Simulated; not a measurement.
# H2BaGa2, PBE: a self-consistent calculation at fixed positions

Program: an electronic-structure code (development build), plane waves with its own PAW datasets. The cell is strained, with displaced atoms. It was generated, and needn't be a real material.

## Input

Lengths are in Å, energies in eV and positions fractional. Keys for the starting density, mixing and convergence are left out.

```yaml
crystal:
  lattice:
    - [2.161732, 3.922231, -0.054201]
    - [-2.490349, 4.111958, -0.074021]
    - [0.021442, -0.080086, 4.953159]
  atoms:
    - { symbol: H, position: [0.320821, 0.333053, 0.090346] }
    - { symbol: H, position: [0.675008, 0.631746, 0.900932] }
    - { symbol: Ba, position: [0.017155, 0.026608, 0.991794] }
    - { symbol: Ga, position: [0.362185, 0.314354, 0.485096] }
    - { symbol: Ga, position: [0.656775, 0.686685, 0.509899] }
kpoints:
  mp_grid: { grid: [5, 4, 4], shift: [0.0, 0.0, 0.0] }
magnetization:
  spin_polarized: false
scf:
  occupations: { method: tetrahedron }
  lower_state_search: "off"
hamiltonian:
  pseudopotentials: { kind: paw }
  xc: pbe
basis:
  ecutwfc: 420
```

## Result

- Free energy: -13549.0252 eV per cell, -2709.8050 eV per atom (its zero depends on the PAW datasets)
- Valence electrons: 38
- k-points at the start of the run: 42
- Spin: not polarised

Electrons near each atom are the smooth valence density's integral over a sphere (radii in Å: H 0.66, Ba 1.40, Ga 1.40). The spheres may overlap, only waves up to 11 Å⁻¹ are summed, and the values aren't ionic charges.

| Atom | Electrons |
|---|---|
| H 1 | 0.62 |
| H 2 | 0.62 |
| Ba 3 | 7.37 |
| Ga 4 | 11.95 |
| Ga 5 | 11.95 |

Long-wave Fourier components of the smooth valence density, as its integral over the cell times exp(-iG·r), in electrons:

| h k l | d, Å | Re | Im |
|---|---|---|---|
| 0 0 1 | 4.951 | -14.4 | 0.02 |
| 0 1 0 | 4.165 | -3.94 | -1.00 |
| 1 1 0 | 4.005 | -6.18 | -0.87 |
| 1 0 0 | 3.881 | -8.09 | 0.18 |
| 0 1 -1 | 3.223 | 12.4 | -1.01 |
| 1 1 -1 | 3.163 | 10.3 | -1.96 |
| 0 1 1 | 3.153 | 8.22 | -0.55 |
| 1 0 -1 | 3.069 | 15.8 | -1.48 |
| 1 1 1 | 3.067 | 14.0 | -1.24 |
| 1 0 1 | 3.040 | 12.0 | -0.68 |
| 0 0 2 | 2.476 | 18.7 | 0.76 |
| 1 2 0 | 2.401 | 18.5 | -1.61 |
| 1 -1 0 | 2.320 | 17.8 | -0.84 |
| 2 1 0 | 2.237 | 17.3 | -2.25 |

This state isn't known to be the ground state.
